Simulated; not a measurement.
# Pb2Bi2Br2O4, r2SCAN: a self-consistent calculation at fixed positions

Program: an electronic-structure code (development build), plane waves with its own PAW datasets. The cell is a known structure type with other elements put in, at an estimated volume. It was generated, and needn't be a real material.

## Input

Lengths are in Å, energies in eV and positions fractional. Keys for the starting density, mixing and convergence are left out.

```yaml
crystal:
  lattice:
    - [-5.797238, 0.0, 0.0]
    - [0.0, -5.743664, 0.0]
    - [2.898619, 0.0, 6.400451]
  atoms:
    - { symbol: Pb, position: [0.385, 0.75, 0.77] }
    - { symbol: Pb, position: [0.615, 0.25, 0.23] }
    - { symbol: Bi, position: [0.09, 0.75, 0.18] }
    - { symbol: Bi, position: [0.91, 0.25, 0.82] }
    - { symbol: Br, position: [0.75, 0.75, 0.5] }
    - { symbol: Br, position: [0.25, 0.25, 0.5] }
    - { symbol: O, position: [0.75, 0.0, 0.0] }
    - { symbol: O, position: [0.25, 0.5, 0.0] }
    - { symbol: O, position: [0.25, 0.0, 0.0] }
    - { symbol: O, position: [0.75, 0.5, 0.0] }
kpoints:
  mp_grid: { grid: [4, 3, 3], shift: [0.5, 0.5, 0.5] }
magnetization:
  spin_polarized: false
scf:
  occupations: { method: fermi_dirac }
  lower_state_search: "off"
hamiltonian:
  pseudopotentials: { kind: paw }
  xc: r2scan
basis:
  ecutwfc: 500
```

## Result

- Free energy: -56526.0969 eV per cell, -5652.6097 eV per atom (its zero depends on the PAW datasets)
- Energy extrapolated to zero smearing: -56526.0969 eV per cell
- Valence electrons: 96
- k-points at the start of the run: 12
- Spin: not polarised

Electrons near each atom are the smooth valence density's integral over a sphere (radii in Å: Pb 1.40, Bi 1.40, Br 1.40, O 0.95). The spheres may overlap, only waves up to 11 Å⁻¹ are summed, and the values aren't ionic charges.

| Atom | Electrons |
|---|---|
| Pb 1 | 11.78 |
| Pb 2 | 11.78 |
| Bi 3 | 12.55 |
| Bi 4 | 12.55 |
| Br 5 | 6.09 |
| Br 6 | 6.09 |
| O 7 | 5.59 |
| O 8 | 5.59 |
| O 9 | 5.59 |
| O 10 | 5.59 |

Long-wave Fourier components of the smooth valence density, as the integral over the cell of the density times exp(-iG·r), in electrons:

| h k l | d, Å | Re | Im |
|---|---|---|---|
| 0 0 1 | 6.401 | 24.8 | 0.00 |
| 1 0 0 | 5.281 | 3.17 | 0.00 |
| 1 0 -1 | 5.281 | 3.17 | 0.00 |
| 0 1 1 | 4.275 | -0.72 | 0.00 |
| 0 1 -1 | 4.275 | 0.72 | 0.00 |
| 1 1 0 | 3.888 | 14.4 | 0.00 |
| 1 1 -1 | 3.888 | -14.4 | 0.00 |
| 1 -1 0 | 3.888 | -14.4 | 0.00 |
| 1 -1 -1 | 3.888 | 14.4 | 0.00 |
| 1 0 1 | 3.437 | 7.25 | 0.00 |
| 1 0 -2 | 3.437 | 7.25 | 0.00 |
| 0 0 2 | 3.200 | -0.78 | 0.00 |
| 1 1 1 | 2.949 | 32.9 | 0.00 |
| 1 1 -2 | 2.949 | -32.9 | 0.00 |

This state isn't known to be the ground state.
